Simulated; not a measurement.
# Mn2As2Zn, PBE: a self-consistent calculation at fixed positions

Program: an electronic-structure code (development build), plane waves with its own PAW datasets. The cell matches entry 1536588 of the Crystallography Open Database, at 1.018 times its volume per atom.

## Input

Lengths are in Å, energies in eV and positions fractional. Keys for the starting density, mixing and convergence are left out.

```yaml
crystal:
  lattice:
    - [4.123449, 0.0, 0.0]
    - [-2.061725, 3.571014, 0.0]
    - [0.0, 0.0, 6.6112]
  atoms:
    - { symbol: Mn, position: [0.3333, 0.6667, 0.36944] }
    - { symbol: Mn, position: [0.6667, 0.3333, 0.63056] }
    - { symbol: As, position: [0.3333, 0.6667, 0.76793] }
    - { symbol: As, position: [0.6667, 0.3333, 0.23207] }
    - { symbol: Zn, position: [0.0, 0.0, 0.0] }
kpoints:
  mp_grid: { grid: [5, 5, 3], shift: [0.0, 0.0, 0.5] }
magnetization:
  spin_polarized: false
scf:
  occupations: { method: fermi_dirac }
  lower_state_search: "off"
hamiltonian:
  pseudopotentials: { kind: paw }
  xc: pbe
basis:
  ecutwfc: 420
```

## Result

- Free energy: -20826.5268 eV per cell, -4165.3054 eV per atom (its zero depends on the PAW datasets)
- Energy extrapolated to zero smearing: -20826.3702 eV per cell
- Valence electrons: 72
- k-points at the start of the run: 24
- Spin: not polarised

Electrons near each atom are the smooth valence density's integral over a sphere (radii in Å: Mn 1.40, As 1.40, Zn 1.40). The spheres may overlap, only waves up to 11 Å⁻¹ are summed, and the values aren't ionic charges.

| Atom | Electrons |
|---|---|
| Mn 1 | 14.26 |
| Mn 2 | 14.26 |
| As 3 | 14.06 |
| As 4 | 14.06 |
| Zn 5 | 10.93 |

Long-wave Fourier components of the smooth valence density, as its integral over the cell times exp(-iG·r), in electrons:

| h k l | d, Å | Re | Im |
|---|---|---|---|
| 0 0 1 | 6.611 | -4.78 | 0.00 |
| 0 1 0 | 3.571 | -13.4 | 0.00 |
| 1 0 0 | 3.571 | -13.4 | 0.00 |
| 1 -1 0 | 3.571 | -13.4 | 0.00 |
| 0 0 2 | 3.306 | -13.4 | 0.00 |
| 0 1 1 | 3.142 | 10.4 | 0.00 |
| 0 1 -1 | 3.142 | 19.0 | 0.00 |
| 1 0 1 | 3.142 | 19.0 | 0.00 |
| 1 0 -1 | 3.142 | 10.4 | 0.00 |
| 1 -1 1 | 3.142 | 10.4 | 0.00 |
| 1 -1 -1 | 3.142 | 19.0 | 0.00 |
| 0 1 2 | 2.426 | -2.36 | 0.00 |
| 0 1 -2 | 2.426 | 35.0 | 0.00 |
| 1 0 2 | 2.426 | 35.0 | 0.00 |

This state isn't known to be the ground state.
